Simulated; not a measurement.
# Zr4Te4, PBE: a self-consistent calculation at fixed positions

Program: an electronic-structure code (development build), plane waves with its own PAW datasets. The cell is strained, with displaced atoms. It was generated, and needn't be a real material.

## Input

Lengths are in Å, energies in eV and positions fractional. Keys for the starting density, mixing and convergence are left out.

```yaml
crystal:
  lattice:
    - [5.634468, 3.193484, 0.040747]
    - [-3.762264, 6.397277, -0.107973]
    - [0.048613, -0.035911, 3.860048]
  atoms:
    - { symbol: Zr, position: [0.163063, 0.259855, 0.50852] }
    - { symbol: Zr, position: [0.170531, 0.74915, 0.5069] }
    - { symbol: Zr, position: [0.65931, 0.99656, 0.526031] }
    - { symbol: Zr, position: [0.672813, 0.522149, 0.524669] }
    - { symbol: Te, position: [0.97686, 0.016116, 0.995118] }
    - { symbol: Te, position: [0.989834, 0.49779, 0.976112] }
    - { symbol: Te, position: [0.517676, 0.751166, 0.991321] }
    - { symbol: Te, position: [0.515297, 0.251318, 0.002595] }
kpoints:
  mp_grid: { grid: [3, 3, 5], shift: [0.5, 0.5, 0.0] }
magnetization:
  spin_polarized: false
scf:
  occupations: { method: fermi_dirac }
  lower_state_search: "off"
hamiltonian:
  pseudopotentials: { kind: paw }
  xc: pbe
basis:
  ecutwfc: 420
```

## Result

- Free energy: -44661.4031 eV per cell, -5582.6754 eV per atom (its zero depends on the PAW datasets)
- Energy extrapolated to zero smearing: -44661.3719 eV per cell
- Valence electrons: 112
- k-points at the start of the run: 23
- Spin: not polarised

Electrons near each atom are the smooth valence density's integral over a sphere (radii in Å: Zr 1.40, Te 1.40). The spheres may overlap, only waves up to 11 Å⁻¹ are summed, and the values aren't ionic charges.

| Atom | Electrons |
|---|---|
| Zr 1 | 10.06 |
| Zr 2 | 9.99 |
| Zr 3 | 10.20 |
| Zr 4 | 10.19 |
| Te 5 | 14.35 |
| Te 6 | 14.41 |
| Te 7 | 14.45 |
| Te 8 | 14.33 |

Long-wave Fourier components of the smooth valence density, as the integral over the cell of the density times exp(-iG·r), in electrons:

| h k l | d, Å | Re | Im |
|---|---|---|---|
| 0 1 0 | 7.418 | -0.69 | 0.05 |
| 1 0 0 | 6.475 | -0.12 | 5.76 |
| 1 -1 0 | 4.917 | -0.12 | 3.71 |
| 1 1 0 | 4.841 | -2.20 | -1.22 |
| 0 0 1 | 3.859 | 14.8 | 5.75 |
| 0 2 0 | 3.709 | -0.36 | -2.46 |
| 0 1 -1 | 3.464 | 1.28 | -1.13 |
| 0 1 1 | 3.384 | -0.34 | -3.50 |
| 1 0 1 | 3.333 | -1.62 | 5.04 |
| 1 0 -1 | 3.297 | 1.33 | 3.60 |
| 1 -2 0 | 3.241 | 24.6 | 22.7 |
| 2 0 0 | 3.238 | 26.2 | -22.0 |
| 1 2 0 | 3.197 | 28.6 | 20.4 |
| 1 -1 1 | 3.078 | -0.89 | -0.05 |

This state isn't known to be the ground state.
